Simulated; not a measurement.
# Na2In4P4, PBEsol with spin-orbit coupling: a self-consistent calculation at fixed positions

Program: an electronic-structure code (development build), plane waves with its own PAW datasets. The cell is a known structure type with other elements put in, at an estimated volume. It was generated, and needn't be a real material.

## Input

Lengths are in Å, energies in eV and positions fractional. Keys for the starting density, mixing and convergence are left out.

```yaml
crystal:
  lattice:
    - [1.958747, 3.392646, 0.0]
    - [-1.958747, 3.392646, 0.0]
    - [0.0, 0.0, 16.955681]
  atoms:
    - { symbol: Na, position: [0.0, 0.0, 0.5] }
    - { symbol: Na, position: [0.0, 0.0, 0.0] }
    - { symbol: In, position: [0.6667, 0.6666, 0.32934] }
    - { symbol: In, position: [0.3334, 0.3333, 0.82934] }
    - { symbol: In, position: [0.6667, 0.6666, 0.17066] }
    - { symbol: In, position: [0.3333, 0.3333, 0.67066] }
    - { symbol: P, position: [0.3333, 0.3334, 0.39679] }
    - { symbol: P, position: [0.6666, 0.6667, 0.89679] }
    - { symbol: P, position: [0.3333, 0.3334, 0.10321] }
    - { symbol: P, position: [0.6667, 0.6667, 0.60321] }
kpoints:
  mp_grid: { grid: [5, 5, 1], shift: [0.0, 0.0, 0.0] }
magnetization:
  noncollinear: true
  spin_orbit: true
scf:
  occupations: { method: gaussian, width: 0.0942 }
hamiltonian:
  pseudopotentials: { kind: paw_fr }
  xc: pbesol
basis:
  ecutwfc: 420
```

## Result

- Free energy: -28022.3768 eV per cell, -2802.2377 eV per atom (its zero depends on the PAW datasets)
- Energy extrapolated to zero smearing: -28022.3618 eV per cell
- Valence electrons: 90
- k-points at the start of the run: 9
- Spin: spinor wavefunctions, with every site's spin moment under 0.01 μB

Electrons near each atom are the smooth valence density's integral over a sphere (radii in Å: Na 1.40, In 1.40, P 1.39). The spheres may overlap, only waves up to 11 Å⁻¹ are summed, and the values aren't ionic charges.

| Atom | Electrons |
|---|---|
| Na 1 | 8.36 |
| Na 2 | 8.36 |
| In 3 | 11.63 |
| In 4 | 11.63 |
| In 5 | 11.63 |
| In 6 | 11.63 |
| P 7 | 4.51 |
| P 8 | 4.51 |
| P 9 | 4.51 |
| P 10 | 4.51 |

Long-wave Fourier components of the smooth valence density, as its integral over the cell times exp(-iG·r), in electrons:

| h k l | d, Å | Re | Im |
|---|---|---|---|
| 0 0 2 | 8.478 | -4.13 | 0.00 |
| 0 0 4 | 4.239 | -11.1 | 0.00 |
| 0 1 0 | 3.393 | -7.40 | 0.00 |
| 1 0 0 | 3.393 | -7.39 | 0.00 |
| 1 1 0 | 3.393 | -7.39 | 0.00 |
| 0 1 1 | 3.327 | 20.3 | 0.01 |
| 0 1 -1 | 3.327 | -20.3 | -0.01 |
| 1 0 1 | 3.327 | 20.3 | 0.00 |
| 1 0 -1 | 3.327 | -20.3 | 0.01 |
| 1 1 1 | 3.327 | -20.3 | 0.00 |
| 1 1 -1 | 3.327 | 20.3 | 0.01 |
| 0 1 2 | 3.150 | 21.1 | 0.00 |
| 0 1 -2 | 3.150 | 21.1 | 0.00 |
| 1 0 2 | 3.150 | 21.1 | -0.01 |

This state isn't known to be the ground state.
